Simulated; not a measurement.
# Zn2Ta2La2S2Ge2, r2SCAN: a self-consistent calculation at fixed positions

Program: an electronic-structure code (development build), plane waves with its own PAW datasets. The cell is a stack of two films. It was generated, and needn't be a real material.

## Input

Lengths are in Å, energies in eV and positions fractional. Keys for the starting density, mixing and convergence are left out.

```yaml
crystal:
  lattice:
    - [3.615038, 0.001987, 0.015278]
    - [-0.001987, -3.619238, 0.016362]
    - [0.071134, -0.076184, 17.081562]
  atoms:
    - { symbol: Zn, position: [0.448119, 0.722447, 0.112827] }
    - { symbol: Zn, position: [0.44543, 0.66987, 0.278223] }
    - { symbol: Ta, position: [0.972168, 0.183113, 0.039436] }
    - { symbol: Ta, position: [0.004425, 0.143569, 0.192937] }
    - { symbol: La, position: [0.731882, 0.233722, 0.410928] }
    - { symbol: La, position: [0.204956, 0.746944, 0.711878] }
    - { symbol: S, position: [0.718594, 0.268761, 0.641335] }
    - { symbol: S, position: [0.168558, 0.684864, 0.48822] }
    - { symbol: Ge, position: [0.204816, 0.261339, 0.88008] }
    - { symbol: Ge, position: [0.706972, 0.752755, 0.879353] }
kpoints:
  mp_grid: { grid: [5, 5, 1], shift: [0.5, 0.5, 0.5] }
magnetization:
  spin_polarized: false
scf:
  occupations: { method: methfessel_paxton, width: 0.0907 }
  lower_state_search: "off"
hamiltonian:
  pseudopotentials: { kind: paw }
  xc: r2scan
basis:
  ecutwfc: 500
```

## Result

- Free energy: -49490.5867 eV per cell, -4949.0587 eV per atom (its zero depends on the PAW datasets)
- Energy extrapolated to zero smearing: -49490.5872 eV per cell
- Valence electrons: 112
- k-points at the start of the run: 13
- Spin: not polarised

Electrons near each atom are the smooth valence density's integral over a sphere (radii in Å: Zn 1.40, Ta 1.40, La 1.40, S 1.32, Ge 1.40). The spheres may overlap, only waves up to 11 Å⁻¹ are summed, and the values aren't ionic charges.

| Atom | Electrons |
|---|---|
| Zn 1 | 11.50 |
| Zn 2 | 11.27 |
| Ta 3 | 10.95 |
| Ta 4 | 11.01 |
| La 5 | 8.27 |
| La 6 | 8.26 |
| S 7 | 5.44 |
| S 8 | 5.40 |
| Ge 9 | 13.08 |
| Ge 10 | 13.00 |

Long-wave Fourier components of the smooth valence density, as its integral over the cell times exp(-iG·r), in electrons:

| h k l | d, Å | Re | Im |
|---|---|---|---|
| 0 0 1 | 17.081 | 22.7 | -6.64 |
| 0 0 2 | 8.540 | -5.86 | 5.27 |
| 0 0 3 | 5.694 | -12.0 | 4.35 |
| 0 0 4 | 4.270 | -18.6 | 7.57 |
| 0 1 0 | 3.619 | 0.12 | 3.64 |
| 1 0 0 | 3.615 | 0.23 | -4.42 |
| 0 1 1 | 3.547 | 6.76 | -2.35 |
| 1 0 1 | 3.543 | 3.71 | 3.34 |
| 0 1 -1 | 3.534 | 3.53 | -0.55 |
| 1 0 -1 | 3.531 | 4.37 | -8.97 |
| 0 0 5 | 3.416 | -24.6 | -24.1 |
| 0 1 2 | 3.343 | 3.81 | -14.6 |
| 1 0 2 | 3.339 | 3.57 | 3.27 |
| 0 1 -2 | 3.322 | 0.30 | -5.84 |

This state isn't known to be the ground state.
